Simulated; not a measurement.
# Ga3Mg3La3, a composed functional: a self-consistent calculation at fixed positions

Program: an electronic-structure code (development build), plane waves with its own PAW datasets. The cell matches entry 7222781 of the Crystallography Open Database, at 0.968 times its volume per atom.

## Input

Lengths are in Å, energies in eV and positions fractional. Keys for the starting density, mixing and convergence are left out.

```yaml
crystal:
  lattice:
    - [7.52118925, 0.0, 0.0]
    - [-3.76059462, 6.51354578, 0.0]
    - [0.0, 0.0, 4.54714362]
  atoms:
    - { symbol: Ga, position: [0.3333, 0.6667, 0.5] }
    - { symbol: Ga, position: [0.6667, 0.3333, 0.5] }
    - { symbol: Ga, position: [0.0, 0.0, 0.0] }
    - { symbol: Mg, position: [0.2415, 0.0, 0.5] }
    - { symbol: Mg, position: [0.7585, 0.7585, 0.5] }
    - { symbol: Mg, position: [0.0, 0.2415, 0.5] }
    - { symbol: La, position: [0.57829, 0.0, 0.0] }
    - { symbol: La, position: [0.42171, 0.42171, 0.0] }
    - { symbol: La, position: [0.0, 0.57829, 0.0] }
kpoints:
  mp_grid: { grid: [3, 3, 4], shift: [0.0, 0.0, 0.0] }
magnetization:
  spin_polarized: false
scf:
  occupations: { method: fermi_dirac, width: 0.089 }
  lower_state_search: "off"
hamiltonian:
  pseudopotentials: { kind: paw }
  xc: { exchange: rpw86, correlation: lyp }
basis:
  ecutwfc: 420
```

## Result

- Free energy: -36151.8538 eV per cell, -4016.8726 eV per atom (its zero depends on the PAW datasets)
- Energy extrapolated to zero smearing: -36151.7932 eV per cell
- Valence electrons: 102
- k-points at the start of the run: 12
- Spin: not polarised

Electrons near each atom are the smooth valence density's integral over a sphere (radii in Å: Ga 1.40, Mg 1.40, La 1.40). The spheres may overlap, only waves up to 11 Å⁻¹ are summed, and the values aren't ionic charges.

| Atom | Electrons |
|---|---|
| Ga 1 | 12.15 |
| Ga 2 | 12.15 |
| Ga 3 | 12.12 |
| Mg 4 | 8.99 |
| Mg 5 | 8.99 |
| Mg 6 | 8.99 |
| La 7 | 8.27 |
| La 8 | 8.27 |
| La 9 | 8.27 |

Long-wave Fourier components of the smooth valence density, as its integral over the cell times exp(-iG·r), in electrons:

| h k l | d, Å | Re | Im |
|---|---|---|---|
| 1 0 0 | 6.513 | 3.45 | 0.00 |
| 0 1 0 | 6.513 | 3.45 | 0.00 |
| 1 -1 0 | 6.513 | 3.43 | 0.00 |
| 0 0 1 | 4.547 | -15.7 | 0.00 |
| 1 1 0 | 3.761 | 17.2 | -4.94 |
| 1 -2 0 | 3.761 | 17.2 | -4.94 |
| 2 -1 0 | 3.761 | 17.2 | 4.94 |
| 1 0 1 | 3.728 | 7.61 | 0.00 |
| 1 0 -1 | 3.728 | 7.61 | 0.00 |
| 0 1 1 | 3.728 | 7.61 | 0.00 |
| 0 1 -1 | 3.728 | 7.61 | 0.00 |
| 1 -1 1 | 3.728 | 7.62 | 0.00 |
| 1 -1 -1 | 3.728 | 7.62 | 0.00 |
| 2 0 0 | 3.257 | 2.16 | 0.00 |

This state isn't known to be the ground state.
